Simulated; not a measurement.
# F6Cu2K2, r2SCAN +U: a self-consistent calculation at fixed positions

Program: an electronic-structure code (development build), plane waves with its own PAW datasets. The cell is a known structure type with other elements put in, at an estimated volume. It was generated, and needn't be a real material.

## Input

Lengths are in Å, energies in eV and positions fractional. Keys for the starting density, mixing and convergence are left out.

```yaml
crystal:
  lattice:
    - [-0.377007, 5.852074, 0.0]
    - [5.85541, 0.0, 0.0]
    - [2.739202, 2.926037, -4.309064]
  atoms:
    - { symbol: F, position: [0.202, 0.239, 0.0] }
    - { symbol: F, position: [0.798, 0.761, 0.0] }
    - { symbol: F, position: [0.7305, 0.2305, 0.539] }
    - { symbol: F, position: [0.2695, 0.7695, 0.461] }
    - { symbol: F, position: [0.72, 0.278, 0.0] }
    - { symbol: F, position: [0.28, 0.722, 0.0] }
    - { symbol: Cu, position: [0.0, 0.5, 0.0], spin: 1.0 }
    - { symbol: K, position: [0.2516, 0.2516, 0.4968] }
    - { symbol: K, position: [0.7484, 0.7484, 0.5032] }
    - { symbol: Cu, position: [0.5, 0.0, 0.0], spin: -1.0 }
kpoints:
  mp_grid: { grid: [4, 4, 4], shift: [0.5, 0.5, 0.5] }
magnetization:
  spin_polarized: true
scf:
  occupations: { method: gaussian, width: 0.1828 }
hamiltonian:
  pseudopotentials: { kind: paw }
  xc: r2scan
  hubbard:
    projectors: all-electron-ortho-atomic
    sites: [{ species: Cu, l: d, u_eff: 4.91 }]
basis:
  ecutwfc: 500
```

## Result

- Free energy: -21210.8102 eV per cell, -2121.0810 eV per atom (its zero depends on the PAW datasets)
- Energy extrapolated to zero smearing: -21210.8102 eV per cell
- Valence electrons: 98
- k-points at the start of the run: 32 (the crystal's symmetry wasn't imposed)
- Spin: collinear
- Total spin moment of the cell: about 0.0 μB

Electrons near each atom are the smooth valence density's integral over a sphere (radii in Å: F 0.96, Cu 1.40, K 1.40). The spheres may overlap, only waves up to 11 Å⁻¹ are summed, and the values aren't ionic charges. The spin moments are the program's own, from other spheres that don't overlap.

| Atom | Electrons | Spin moment, μB |
|---|---|---|
| F 1 | 6.71 | 0.04 |
| F 2 | 6.71 | 0.04 |
| F 3 | 6.71 | -0.04 |
| F 4 | 6.71 | -0.04 |
| F 5 | 6.74 | 0.00 |
| F 6 | 6.74 | 0.00 |
| Cu 7 | 18.33 | 0.83 |
| K 8 | 7.83 | 0.00 |
| K 9 | 7.83 | 0.00 |
| Cu 10 | 18.39 | -0.83 |

Long-wave Fourier components of the smooth valence density, as the integral over the cell of the density times exp(-iG·r), in electrons:

| h k l | d, Å | Re | Im |
|---|---|---|---|
| 1 0 0 | 4.841 | -0.30 | 0.00 |
| 1 0 1 | 4.841 | -0.30 | 0.00 |
| 0 1 1 | 4.836 | 0.09 | 0.00 |
| 0 1 0 | 4.836 | 0.09 | 0.00 |
| 0 0 1 | 4.309 | 32.3 | 0.00 |
| 1 -1 0 | 4.275 | -31.4 | 0.00 |
| 1 1 1 | 4.008 | -30.8 | 0.00 |
| 1 -1 -1 | 3.035 | -27.7 | 0.00 |
| 1 -1 1 | 3.035 | -27.7 | 0.00 |
| 1 1 2 | 2.935 | -26.9 | 0.00 |
| 1 1 0 | 2.935 | -26.9 | 0.00 |
| 2 0 1 | 2.926 | 30.0 | 0.00 |
| 0 2 1 | 2.922 | 28.1 | 0.00 |
| 1 0 2 | 2.579 | 4.94 | 0.00 |

This state isn't known to be the ground state.
